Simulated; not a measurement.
# VZn3, PBE: a self-consistent calculation at fixed positions

Program: an electronic-structure code (development build), plane waves with its own PAW datasets. The cell matches entry 1527225 of the Crystallography Open Database, at 0.993 times its volume per atom.

## Input

Lengths are in Å, energies in eV and positions fractional. Keys for the starting density, mixing and convergence are left out.

```yaml
crystal:
  lattice:
    - [3.838595, 0.0, 0.0]
    - [0.0, 3.838595, 0.0]
    - [0.0, 0.0, 3.838595]
  atoms:
    - { symbol: V, position: [0.0, 0.0, 0.0] }
    - { symbol: Zn, position: [0.0, 0.5, 0.5] }
    - { symbol: Zn, position: [0.5, 0.0, 0.5] }
    - { symbol: Zn, position: [0.5, 0.5, 0.0] }
kpoints:
  mp_grid: { grid: [5, 5, 5], shift: [0.0, 0.0, 0.0] }
magnetization:
  spin_polarized: false
scf:
  occupations: { method: fermi_dirac }
  lower_state_search: "off"
hamiltonian:
  pseudopotentials: { kind: paw }
  xc: pbe
basis:
  ecutwfc: 420
```

## Result

- Free energy: -12869.7242 eV per cell, -3217.4310 eV per atom (its zero depends on the PAW datasets)
- Energy extrapolated to zero smearing: -12869.6826 eV per cell
- Valence electrons: 49
- k-points at the start of the run: 10
- Spin: not polarised

Electrons near each atom are the smooth valence density's integral over a sphere (radii in Å: V 1.40, Zn 1.40). The spheres may overlap, only waves up to 11 Å⁻¹ are summed, and the values aren't ionic charges.

| Atom | Electrons |
|---|---|
| V 1 | 12.11 |
| Zn 2 | 11.56 |
| Zn 3 | 11.56 |
| Zn 4 | 11.56 |

Long-wave Fourier components of the smooth valence density, as its integral over the cell times exp(-iG·r), in electrons:

| h k l | d, Å | Re | Im |
|---|---|---|---|
| 0 0 1 | 3.839 | 0.24 | 0.00 |
| 0 1 0 | 3.839 | 0.24 | 0.00 |
| 1 0 0 | 3.839 | 0.24 | 0.00 |
| 0 1 1 | 2.714 | -0.31 | 0.00 |
| 0 1 -1 | 2.714 | -0.31 | 0.00 |
| 1 0 1 | 2.714 | -0.31 | 0.00 |
| 1 0 -1 | 2.714 | -0.31 | 0.00 |
| 1 1 0 | 2.714 | -0.31 | 0.00 |
| 1 -1 0 | 2.714 | -0.31 | 0.00 |
| 1 1 1 | 2.216 | 27.0 | 0.00 |
| 1 1 -1 | 2.216 | 27.0 | 0.00 |
| 1 -1 1 | 2.216 | 27.0 | 0.00 |
| 1 -1 -1 | 2.216 | 27.0 | 0.00 |
| 0 0 2 | 1.919 | 23.8 | 0.00 |

This state isn't known to be the ground state.
